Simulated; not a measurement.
# F12Ta2Ag2, PBE: a self-consistent calculation at fixed positions

Program: an electronic-structure code (development build), plane waves with its own PAW datasets. The cell is strained, with displaced atoms. It was generated, and needn't be a real material.

## Input

Lengths are in Å, energies in eV and positions fractional. Keys for the starting density, mixing and convergence are left out.

```yaml
crystal:
  lattice:
    - [4.913982, 0.121801, 0.002164]
    - [0.121801, 5.241557, 0.049807]
    - [0.004161, 0.095777, 9.920669]
  atoms:
    - { symbol: F, position: [0.752429, 0.701687, 0.99747] }
    - { symbol: F, position: [0.267366, 0.736188, 0.502331] }
    - { symbol: F, position: [0.264064, 0.291273, 0.00224] }
    - { symbol: F, position: [0.748142, 0.284596, 0.495453] }
    - { symbol: F, position: [0.821043, 0.161931, 0.136761] }
    - { symbol: F, position: [0.816784, 0.813607, 0.62651] }
    - { symbol: F, position: [0.185082, 0.810617, 0.131135] }
    - { symbol: F, position: [0.178404, 0.173734, 0.647598] }
    - { symbol: F, position: [0.824946, 0.815521, 0.364109] }
    - { symbol: F, position: [0.790703, 0.180987, 0.852374] }
    - { symbol: F, position: [0.174567, 0.191366, 0.364205] }
    - { symbol: F, position: [0.177662, 0.820482, 0.85797] }
    - { symbol: Ta, position: [0.003523, 0.007962, 0.99552] }
    - { symbol: Ta, position: [0.993708, 0.998513, 0.509661] }
    - { symbol: Ag, position: [0.506312, 0.509178, 0.247309] }
    - { symbol: Ag, position: [0.519589, 0.508849, 0.746942] }
kpoints:
  mp_grid: { grid: [4, 4, 2], shift: [0.0, 0.5, 0.0] }
magnetization:
  spin_polarized: false
scf:
  occupations: { method: fermi_dirac }
  lower_state_search: "off"
hamiltonian:
  pseudopotentials: { kind: paw }
  xc: pbe
basis:
  ecutwfc: 420
```

## Result

- Free energy: -44755.1443 eV per cell, -2797.1965 eV per atom (its zero depends on the PAW datasets)
- Energy extrapolated to zero smearing: -44755.1443 eV per cell
- Valence electrons: 148
- k-points at the start of the run: 16
- Spin: not polarised

Electrons near each atom are the smooth valence density's integral over a sphere (radii in Å: F 0.96, Ta 1.40, Ag 1.40). The spheres may overlap, only waves up to 11 Å⁻¹ are summed, and the values aren't ionic charges.

| Atom | Electrons |
|---|---|
| F 1 | 6.67 |
| F 2 | 6.75 |
| F 3 | 6.68 |
| F 4 | 6.75 |
| F 5 | 6.76 |
| F 6 | 6.84 |
| F 7 | 6.75 |
| F 8 | 6.73 |
| F 9 | 6.72 |
| F 10 | 6.73 |
| F 11 | 6.71 |
| F 12 | 6.75 |
| Ta 13 | 12.00 |
| Ta 14 | 12.49 |
| Ag 15 | 17.65 |
| Ag 16 | 17.68 |

Long-wave Fourier components of the smooth valence density, as the integral over the cell of the density times exp(-iG·r), in electrons:

| h k l | d, Å | Re | Im |
|---|---|---|---|
| 0 0 1 | 9.919 | -0.42 | 1.53 |
| 0 1 0 | 5.236 | 2.99 | 2.07 |
| 0 0 2 | 4.960 | 4.21 | -1.59 |
| 1 0 0 | 4.910 | 6.68 | 3.19 |
| 0 1 1 | 4.668 | -0.96 | 0.58 |
| 0 1 -1 | 4.595 | -1.46 | -1.92 |
| 1 0 1 | 4.401 | -1.91 | -1.16 |
| 1 0 -1 | 4.400 | 0.43 | -1.33 |
| 1 1 0 | 3.671 | 52.2 | -3.50 |
| 0 1 2 | 3.636 | 36.1 | -0.13 |
| 0 1 -2 | 3.567 | 33.3 | 0.64 |
| 1 -1 0 | 3.499 | 50.4 | -1.42 |
| 1 0 2 | 3.490 | 37.2 | -1.38 |
| 1 0 -2 | 3.489 | 39.1 | -1.68 |

This state isn't known to be the ground state.
